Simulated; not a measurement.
# Ge4Hf2, a composed functional: a self-consistent calculation at fixed positions

Program: an electronic-structure code (development build), plane waves with its own PAW datasets. The cell is a known structure type with other elements put in, at an estimated volume. It was generated, and needn't be a real material.

## Input

Lengths are in Å, energies in eV and positions fractional. Keys for the starting density, mixing and convergence are left out.

```yaml
crystal:
  lattice:
    - [3.852141, 0.0, 0.0]
    - [1.926071, -7.611671, 0.0]
    - [0.0, 0.0, -3.822965]
  atoms:
    - { symbol: Ge, position: [0.75, 0.5, 0.75] }
    - { symbol: Ge, position: [0.25, 0.5, 0.25] }
    - { symbol: Hf, position: [0.106, 0.788, 0.75] }
    - { symbol: Hf, position: [0.894, 0.212, 0.25] }
    - { symbol: Ge, position: [0.441, 0.118, 0.75] }
    - { symbol: Ge, position: [0.559, 0.882, 0.25] }
kpoints:
  mp_grid: { grid: [5, 3, 5], shift: [0.0, 0.5, 0.0] }
magnetization:
  spin_polarized: false
scf:
  occupations: { method: fermi_dirac }
  lower_state_search: "off"
hamiltonian:
  pseudopotentials: { kind: paw }
  xc: { exchange: { rpbe: 0.64, b88: 0.36 }, correlation: pbesol }
basis:
  ecutwfc: 420
```

## Result

- Free energy: -48747.9506 eV per cell, -8124.6584 eV per atom (its zero depends on the PAW datasets)
- Energy extrapolated to zero smearing: -48747.9277 eV per cell
- Valence electrons: 108
- k-points at the start of the run: 24
- Spin: not polarised

Electrons near each atom are the smooth valence density's integral over a sphere (radii in Å: Ge 1.40, Hf 1.40). The spheres may overlap, only waves up to 11 Å⁻¹ are summed, and the values aren't ionic charges.

| Atom | Electrons |
|---|---|
| Ge 1 | 13.05 |
| Ge 2 | 13.05 |
| Hf 3 | 23.95 |
| Hf 4 | 23.95 |
| Ge 5 | 13.15 |
| Ge 6 | 13.15 |

Long-wave Fourier components of the smooth valence density, as its integral over the cell times exp(-iG·r), in electrons:

| h k l | d, Å | Re | Im |
|---|---|---|---|
| 0 1 0 | 7.612 | 4.53 | 0.00 |
| 0 2 0 | 3.806 | -11.7 | 0.00 |
| 1 1 0 | 3.734 | 10.8 | 0.00 |
| 1 0 0 | 3.734 | 10.8 | 0.00 |
| 0 1 1 | 3.416 | -22.4 | 0.00 |
| 0 1 -1 | 3.416 | 22.4 | 0.00 |
| 1 2 0 | 3.068 | -23.3 | 0.00 |
| 1 -1 0 | 3.068 | -23.3 | 0.00 |
| 0 2 1 | 2.697 | 3.42 | 0.00 |
| 0 2 -1 | 2.697 | -3.42 | 0.00 |
| 1 0 1 | 2.671 | 8.19 | 0.00 |
| 1 0 -1 | 2.671 | -8.19 | 0.00 |
| 1 1 1 | 2.671 | -8.19 | 0.00 |
| 1 1 -1 | 2.671 | 8.19 | 0.00 |

This state isn't known to be the ground state.
